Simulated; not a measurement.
# SNC2PH6, r2SCAN: a self-consistent calculation at fixed positions

Program: an electronic-structure code (development build), plane waves with its own PAW datasets. The system is an isolated atom, molecule or cluster in a periodic box.

## Input

Lengths are in Å, energies in eV and positions fractional. Keys for the starting density, mixing and convergence are left out.

```yaml
crystal:
  lattice:
    - [13.709602, 0.0, 0.0]
    - [0.0, 12.813843, 0.0]
    - [0.0, 0.0, 13.346149]
  atoms:
    - { symbol: S, position: [0.381662249, 0.391044455, 0.376796145], spin: 0.2 }
    - { symbol: "N", position: [0.457595663, 0.419559813, 0.450680066], spin: 0.2 }
    - { symbol: C, position: [0.508393004, 0.521815819, 0.454776043], spin: 0.2 }
    - { symbol: C, position: [0.615335295, 0.505749993, 0.489235805], spin: 0.2 }
    - { symbol: P, position: [0.445657398, 0.608955545, 0.5336392], spin: 0.2 }
    - { symbol: H, position: [0.508418566, 0.549859295, 0.3732257] }
    - { symbol: H, position: [0.609330163, 0.477395283, 0.568260233] }
    - { symbol: H, position: [0.650563001, 0.454322772, 0.446106308] }
    - { symbol: H, position: [0.645160522, 0.58112987, 0.491017154] }
    - { symbol: H, position: [0.468644531, 0.569218274, 0.6267743] }
    - { symbol: H, position: [0.349436999, 0.562298905, 0.522826354] }
kpoints:
  mp_grid: { grid: [1, 1, 1], shift: [0.0, 0.0, 0.0] }
magnetization:
  spin_polarized: true
scf:
  occupations: { method: gaussian, width: 0.0173 }
hamiltonian:
  pseudopotentials: { kind: paw }
  xc: r2scan
basis:
  ecutwfc: 500
total_charge: 1
```

## Result

- Free energy: -2640.6984 eV per cell, -240.0635 eV per atom (its zero depends on the PAW datasets)
- Energy extrapolated to zero smearing: -2640.6984 eV per cell
- Valence electrons: 29
- k-points at the start of the run: 1
- Spin: collinear
- Total spin moment of the cell: about 1.0 μB

Electrons near each atom are the smooth valence density's integral over a sphere (radii in Å: S 1.32, N 1.02, C 1.06, P 1.39, H 0.66). The spheres may overlap, only waves up to 11 Å⁻¹ are summed, and the values aren't ionic charges. The spin moments are the program's own, from other spheres that don't overlap.

| Atom | Electrons | Spin moment, μB |
|---|---|---|
| S 1 | 5.86 | 0.14 |
| N 2 | 5.22 | 0.18 |
| C 3 | 4.57 | 0.02 |
| C 4 | 4.73 | 0.00 |
| P 5 | 5.20 | 0.00 |
| H 6 | 0.81 | 0.01 |
| H 7 | 0.84 | 0.00 |
| H 8 | 0.99 | 0.00 |
| H 9 | 0.92 | 0.00 |
| H 10 | 0.77 | 0.00 |
| H 11 | 0.71 | 0.00 |

Long-wave Fourier components of the smooth valence density, as its integral over the cell times exp(-iG·r), in electrons:

| h k l | d, Å | Re | Im |
|---|---|---|---|
| 1 0 0 | 13.710 | -24.0 | -2.49 |
| 0 0 1 | 13.346 | -25.4 | -5.42 |
| 0 1 0 | 12.814 | -24.8 | -1.12 |
| 1 0 1 | 9.563 | 19.1 | 5.60 |
| 1 0 -1 | 9.563 | 23.1 | -2.94 |
| 1 1 0 | 9.361 | 18.8 | 1.67 |
| 1 -1 0 | 9.361 | 22.2 | 0.56 |
| 0 1 1 | 9.243 | 18.4 | 4.81 |
| 0 1 -1 | 9.243 | 25.3 | -4.13 |
| 1 1 1 | 7.664 | -12.9 | -2.03 |
| 1 1 -1 | 7.664 | -21.1 | 1.35 |
| 1 -1 1 | 7.664 | -20.5 | -5.70 |
| 1 -1 -1 | 7.664 | -17.9 | 5.29 |
| 2 0 0 | 6.855 | 12.6 | 4.22 |

This state isn't known to be the ground state.
